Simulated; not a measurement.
# Tm2N2O6, r2SCAN: a self-consistent calculation at fixed positions

Program: an electronic-structure code (development build), plane waves with its own PAW datasets. The cell is a known structure type with other elements put in, at an estimated volume. It was generated, and needn't be a real material.

## Input

Lengths are in Å, energies in eV and positions fractional. Keys for the starting density, mixing and convergence are left out.

```yaml
crystal:
  lattice:
    - [2.05655024, -4.61367804, 0.0]
    - [0.0, 2.76519169, -4.22719427]
    - [6.20344589, 0.0, 0.0]
  atoms:
    - { symbol: Tm, position: [0.0, 0.0, 0.0] }
    - { symbol: Tm, position: [0.0, 0.5, 0.5] }
    - { symbol: "N", position: [0.5, 0.75, 0.75] }
    - { symbol: "N", position: [0.5, 0.25, 0.25] }
    - { symbol: O, position: [0.986, 0.75, 0.75] }
    - { symbol: O, position: [0.5, 0.236, 0.75] }
    - { symbol: O, position: [0.014, 0.264, 0.75] }
    - { symbol: O, position: [0.014, 0.25, 0.25] }
    - { symbol: O, position: [0.5, 0.764, 0.25] }
    - { symbol: O, position: [0.986, 0.736, 0.25] }
kpoints:
  mp_grid: { grid: [5, 4, 4], shift: [0.5, 0.0, 0.0] }
magnetization:
  spin_polarized: false
scf:
  occupations: { method: fermi_dirac }
  lower_state_search: standard
hamiltonian:
  pseudopotentials: { kind: paw }
  xc: r2scan
basis:
  ecutwfc: 500
```

## Result

- Free energy: -30004.6002 eV per cell, -3000.4600 eV per atom (its zero depends on the PAW datasets)
- Energy extrapolated to zero smearing: -30004.3209 eV per cell
- Valence electrons: 92
- k-points at the start of the run: 42
- Spin: not polarised

Electrons near each atom are the smooth valence density's integral over a sphere (radii in Å: Tm 1.40, N 1.02, O 0.95). The spheres may overlap, only waves up to 11 Å⁻¹ are summed, and the values aren't ionic charges.

| Atom | Electrons |
|---|---|
| Tm 1 | 21.89 |
| Tm 2 | 21.89 |
| N 3 | 3.98 |
| N 4 | 3.98 |
| O 5 | 5.58 |
| O 6 | 5.58 |
| O 7 | 5.58 |
| O 8 | 5.58 |
| O 9 | 5.58 |
| O 10 | 5.58 |

Long-wave Fourier components of the smooth valence density, as its integral over the cell times exp(-iG·r), in electrons:

| h k l | d, Å | Re | Im |
|---|---|---|---|
| 1 0 0 | 3.861 | 37.9 | 0.00 |
| 1 -1 1 | 3.861 | 37.9 | 0.00 |
| 0 1 1 | 3.861 | 37.9 | 0.00 |
| 1 0 2 | 2.994 | 28.4 | 0.00 |
| 1 -1 -1 | 2.994 | 28.4 | 0.00 |
| 0 1 -1 | 2.994 | 28.4 | 0.00 |
| 0 0 2 | 2.738 | -0.66 | 0.00 |
| 1 1 1 | 2.526 | 25.5 | 0.00 |
| 2 -1 1 | 2.526 | 25.5 | 0.00 |
| 1 -2 0 | 2.526 | 25.5 | 0.00 |
| 1 1 0 | 2.293 | -2.50 | 0.00 |
| 2 -1 0 | 2.293 | 2.50 | 0.00 |
| 2 -1 2 | 2.293 | -2.50 | 0.00 |
| 1 1 2 | 2.293 | 2.50 | 0.00 |

This state isn't known to be the ground state.
